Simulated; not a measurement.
# Sm2Au6, r2SCAN: a self-consistent calculation at fixed positions

Program: an electronic-structure code (development build), plane waves with its own PAW datasets. The cell matches entry 1510513 of the Crystallography Open Database, at 1.035 times its volume per atom.

## Input

Lengths are in Å, energies in eV and positions fractional. Keys for the starting density, mixing and convergence are left out.

```yaml
crystal:
  lattice:
    - [6.4715594, 0.0, 0.0]
    - [0.0, 5.02388057, 0.0]
    - [0.0, 0.0, 5.12706942]
  atoms:
    - { symbol: Sm, position: [0.0, 0.0, 0.655] }
    - { symbol: Sm, position: [0.5, 0.5, 0.345] }
    - { symbol: Au, position: [0.0, 0.5, 0.345] }
    - { symbol: Au, position: [0.5, 0.0, 0.655] }
    - { symbol: Au, position: [0.25, 0.0, 0.155] }
    - { symbol: Au, position: [0.75, 0.0, 0.155] }
    - { symbol: Au, position: [0.75, 0.5, 0.845] }
    - { symbol: Au, position: [0.25, 0.5, 0.845] }
kpoints:
  mp_grid: { grid: [3, 4, 4], shift: [0.0, 0.5, 0.0] }
magnetization:
  spin_polarized: false
scf:
  occupations: { method: fermi_dirac }
  lower_state_search: standard
hamiltonian:
  pseudopotentials: { kind: paw }
  xc: r2scan
basis:
  ecutwfc: 500
```

## Result

- Free energy: -95492.6557 eV per cell, -11936.5820 eV per atom (its zero depends on the PAW datasets)
- Energy extrapolated to zero smearing: -95492.4731 eV per cell
- Valence electrons: 146
- k-points at the start of the run: 24 (the crystal's symmetry wasn't imposed)
- Spin: not polarised

Electrons near each atom are the smooth valence density's integral over a sphere (radii in Å: Sm 1.40, Au 1.40). The spheres may overlap, only waves up to 11 Å⁻¹ are summed, and the values aren't ionic charges.

| Atom | Electrons |
|---|---|
| Sm 1 | 13.71 |
| Sm 2 | 13.71 |
| Au 3 | 17.86 |
| Au 4 | 17.86 |
| Au 5 | 17.87 |
| Au 6 | 17.87 |
| Au 7 | 17.87 |
| Au 8 | 17.87 |

Long-wave Fourier components of the smooth valence density, as its integral over the cell times exp(-iG·r), in electrons:

| h k l | d, Å | Re | Im |
|---|---|---|---|
| 0 0 1 | 5.127 | 3.86 | 0.00 |
| 1 0 1 | 4.019 | 0.00 | -5.73 |
| 1 0 -1 | 4.019 | 0.00 | 5.73 |
| 1 1 0 | 3.968 | -6.90 | 0.00 |
| 1 -1 0 | 3.968 | -6.90 | 0.00 |
| 0 1 1 | 3.588 | 0.00 | -5.72 |
| 0 1 -1 | 3.588 | 0.00 | 5.72 |
| 2 0 0 | 3.236 | -6.43 | 0.00 |
| 1 1 1 | 3.138 | 3.65 | 0.00 |
| 1 1 -1 | 3.138 | 3.65 | 0.00 |
| 1 -1 1 | 3.138 | 3.65 | 0.00 |
| 1 -1 -1 | 3.138 | 3.65 | 0.00 |
| 2 0 1 | 2.736 | -45.1 | 0.00 |
| 2 0 -1 | 2.736 | -45.1 | 0.00 |

This state isn't known to be the ground state.
